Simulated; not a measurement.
# Sb2Eu2Mn2F2, a composed functional: a self-consistent calculation at fixed positions

Program: an electronic-structure code (development build), plane waves with its own PAW datasets. The cell is strained, with displaced atoms. It was generated, and needn't be a real material.

## Input

Lengths are in Å, energies in eV and positions fractional. Keys for the starting density, mixing and convergence are left out.

```yaml
crystal:
  lattice:
    - [4.22933, 0.003935, 0.102061]
    - [0.003935, 4.453955, 0.069215]
    - [0.223329, 0.151457, 9.474044]
  atoms:
    - { symbol: Sb, position: [0.980311, 0.501328, 0.323555] }
    - { symbol: Sb, position: [0.506542, 0.986729, 0.682348] }
    - { symbol: Eu, position: [0.497968, 0.996307, 0.142207] }
    - { symbol: Eu, position: [0.999497, 0.491936, 0.859808] }
    - { symbol: Mn, position: [0.978552, 0.02029, 0.508532] }
    - { symbol: Mn, position: [0.500323, 0.496068, 0.501608] }
    - { symbol: F, position: [0.5171, 0.51524, 0.99512] }
    - { symbol: F, position: [0.005881, 0.010041, 0.998608] }
kpoints:
  mp_grid: { grid: [4, 4, 2], shift: [0.0, 0.5, 0.5] }
magnetization:
  spin_polarized: false
scf:
  occupations: { method: fermi_dirac }
  lower_state_search: "off"
hamiltonian:
  pseudopotentials: { kind: paw }
  xc: { exchange: { rpbe: 0.62, slater: 0.38 }, correlation: lyp }
basis:
  ecutwfc: 420
```

## Result

- Free energy: -39473.4517 eV per cell, -4934.1815 eV per atom (its zero depends on the PAW datasets)
- Energy extrapolated to zero smearing: -39472.4004 eV per cell
- Valence electrons: 108
- k-points at the start of the run: 16
- Spin: not polarised

Electrons near each atom are the smooth valence density's integral over a sphere (radii in Å: Sb 1.40, Eu 1.40, Mn 1.40, F 0.96). The spheres may overlap, only waves up to 11 Å⁻¹ are summed, and the values aren't ionic charges.

| Atom | Electrons |
|---|---|
| Sb 1 | 13.21 |
| Sb 2 | 13.24 |
| Eu 3 | 14.66 |
| Eu 4 | 14.68 |
| Mn 5 | 14.23 |
| Mn 6 | 14.21 |
| F 7 | 6.69 |
| F 8 | 6.69 |

Long-wave Fourier components of the smooth valence density, as its integral over the cell times exp(-iG·r), in electrons:

| h k l | d, Å | Re | Im |
|---|---|---|---|
| 0 0 1 | 9.462 | -7.38 | 1.29 |
| 0 0 2 | 4.731 | 17.8 | -0.49 |
| 0 1 0 | 4.452 | -0.11 | -0.98 |
| 1 0 0 | 4.226 | -0.15 | 3.86 |
| 0 1 1 | 4.078 | 0.42 | 3.08 |
| 0 1 -1 | 3.981 | 0.39 | -0.22 |
| 1 0 1 | 3.929 | 0.49 | -2.86 |
| 1 0 -1 | 3.792 | -0.58 | -1.26 |
| 0 1 2 | 3.295 | 0.20 | -38.4 |
| 1 0 2 | 3.229 | 0.05 | 34.4 |
| 0 1 -2 | 3.193 | -1.96 | 33.5 |
| 0 0 3 | 3.154 | -10.0 | 2.05 |
| 1 0 -2 | 3.080 | 1.31 | -31.1 |
| 1 1 0 | 3.066 | -5.76 | -3.68 |

This state isn't known to be the ground state.
